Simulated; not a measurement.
# O4Na2Mn2, r2SCAN +U: a self-consistent calculation at fixed positions

Program: an electronic-structure code (development build), plane waves with its own PAW datasets. The cell matches entry 1527919 of the Crystallography Open Database, at 0.964 times its volume per atom.

## Input

Lengths are in Å, energies in eV and positions fractional. Keys for the starting density, mixing and convergence are left out.

```yaml
crystal:
  lattice:
    - [4.7122028, 0.0, 0.0]
    - [0.0, 2.81744285, 0.0]
    - [0.0, 0.0, 6.2335429]
  atoms:
    - { symbol: O, position: [0.25, 0.75, 0.875] }
    - { symbol: O, position: [0.75, 0.25, 0.125] }
    - { symbol: Na, position: [0.25, 0.25, 0.125] }
    - { symbol: Na, position: [0.75, 0.75, 0.875] }
    - { symbol: Mn, position: [0.25, 0.25, 0.625] }
    - { symbol: Mn, position: [0.75, 0.75, 0.375] }
    - { symbol: O, position: [0.25, 0.75, 0.375] }
    - { symbol: O, position: [0.75, 0.25, 0.625] }
kpoints:
  mp_grid: { grid: [4, 6, 3], shift: [0.0, 0.5, 0.0] }
magnetization:
  spin_polarized: true
scf:
  occupations: { method: fermi_dirac, width: 0.0307 }
hamiltonian:
  pseudopotentials: { kind: paw }
  xc: r2scan
  hubbard:
    projectors: all-electron-ortho-atomic
    sites: [{ species: Mn, l: d, u: 3.17, j: 0.41 }]
basis:
  ecutwfc: 500
```

## Result

- Free energy: -13060.8836 eV per cell, -1632.6104 eV per atom (its zero depends on the PAW datasets)
- Energy extrapolated to zero smearing: -13060.8836 eV per cell
- Valence electrons: 72
- k-points at the start of the run: 36 (the crystal's symmetry wasn't imposed)
- Spin: collinear
- Total spin moment of the cell: about 0.0 μB

Electrons near each atom are the smooth valence density's integral over a sphere (radii in Å: O 0.95, Na 1.40, Mn 1.40). The spheres may overlap, only waves up to 11 Å⁻¹ are summed, and the values aren't ionic charges. The spin moments are the program's own, from other spheres that don't overlap.

| Atom | Electrons | Spin moment, μB |
|---|---|---|
| O 1 | 5.65 | -0.19 |
| O 2 | 5.65 | 0.19 |
| Na 3 | 9.01 | 0.00 |
| Na 4 | 9.01 | 0.00 |
| Mn 5 | 14.25 | 3.73 |
| Mn 6 | 14.25 | -3.73 |
| O 7 | 5.70 | -0.15 |
| O 8 | 5.70 | 0.15 |

Long-wave Fourier components of the smooth valence density, as its integral over the cell times exp(-iG·r), in electrons:

| h k l | d, Å | Re | Im |
|---|---|---|---|
| 0 0 1 | 6.234 | -7.24 | 0.00 |
| 1 0 1 | 3.759 | 5.88 | 0.00 |
| 1 0 -1 | 3.759 | -5.88 | 0.00 |
| 1 0 2 | 2.600 | -14.9 | 0.00 |
| 1 0 -2 | 2.600 | 14.9 | 0.00 |
| 0 1 1 | 2.567 | 4.23 | 0.00 |
| 0 1 -1 | 2.567 | -4.23 | 0.00 |
| 1 1 0 | 2.418 | -14.6 | 0.00 |
| 1 -1 0 | 2.418 | 14.6 | 0.00 |
| 2 0 0 | 2.356 | -44.0 | 0.00 |
| 1 1 1 | 2.255 | 3.66 | 0.00 |
| 1 1 -1 | 2.255 | 3.66 | 0.00 |
| 1 -1 1 | 2.255 | -3.66 | 0.00 |
| 1 -1 -1 | 2.255 | -3.66 | 0.00 |

This state isn't known to be the ground state.
